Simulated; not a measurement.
# Cu2Na2Sb2, PBE: a self-consistent calculation at fixed positions

Program: an electronic-structure code (development build), plane waves with its own PAW datasets. The cell is a known structure type with other elements put in, then strained and with its atoms displaced. It was generated, and needn't be a real material.

## Input

Lengths are in Å, energies in eV and positions fractional. Keys for the starting density, mixing and convergence are left out.

```yaml
crystal:
  lattice:
    - [4.596136, 0.032416, -0.058321]
    - [0.032416, 4.618311, 0.010029]
    - [-0.09576, 0.016468, 7.589254]
  atoms:
    - { symbol: Cu, position: [0.014623, 0.974623, 0.994769] }
    - { symbol: Cu, position: [0.504381, 0.481966, 0.99859] }
    - { symbol: Na, position: [0.490186, 0.993342, 0.650226] }
    - { symbol: Na, position: [0.017343, 0.456194, 0.36041] }
    - { symbol: Sb, position: [0.515032, 0.012574, 0.224653] }
    - { symbol: Sb, position: [0.003932, 0.460536, 0.80051] }
kpoints:
  mp_grid: { grid: [4, 4, 3], shift: [0.0, 0.0, 0.0] }
magnetization:
  spin_polarized: false
scf:
  occupations: { method: fermi_dirac }
  lower_state_search: "off"
hamiltonian:
  pseudopotentials: { kind: paw }
  xc: pbe
basis:
  ecutwfc: 420
```

## Result

- Free energy: -29192.8209 eV per cell, -4865.4701 eV per atom (its zero depends on the PAW datasets)
- Energy extrapolated to zero smearing: -29192.7815 eV per cell
- Valence electrons: 86
- k-points at the start of the run: 26
- Spin: not polarised

Electrons near each atom are the smooth valence density's integral over a sphere (radii in Å: Cu 1.40, Na 1.40, Sb 1.40). The spheres may overlap, only waves up to 11 Å⁻¹ are summed, and the values aren't ionic charges.

| Atom | Electrons |
|---|---|
| Cu 1 | 18.24 |
| Cu 2 | 18.25 |
| Na 3 | 8.19 |
| Na 4 | 8.21 |
| Sb 5 | 13.01 |
| Sb 6 | 13.09 |

Long-wave Fourier components of the smooth valence density, as its integral over the cell times exp(-iG·r), in electrons:

| h k l | d, Å | Re | Im |
|---|---|---|---|
| 0 0 1 | 7.587 | 32.4 | 0.58 |
| 0 1 0 | 4.618 | 0.50 | -4.80 |
| 1 0 0 | 4.595 | -0.05 | -1.56 |
| 1 0 -1 | 3.975 | 0.17 | -10.0 |
| 0 1 1 | 3.953 | -1.62 | -7.99 |
| 0 1 -1 | 3.937 | -1.28 | 9.70 |
| 1 0 1 | 3.887 | 2.25 | 9.40 |
| 0 0 2 | 3.794 | 9.70 | 4.54 |
| 1 1 0 | 3.280 | -2.12 | 0.00 |
| 1 -1 0 | 3.234 | -2.19 | -0.74 |
| 1 1 -1 | 3.027 | 30.0 | 2.28 |
| 1 -1 -1 | 2.998 | 32.2 | -6.99 |
| 1 1 1 | 2.995 | 36.0 | 3.66 |
| 1 0 -2 | 2.962 | 1.20 | -22.5 |

This state isn't known to be the ground state.
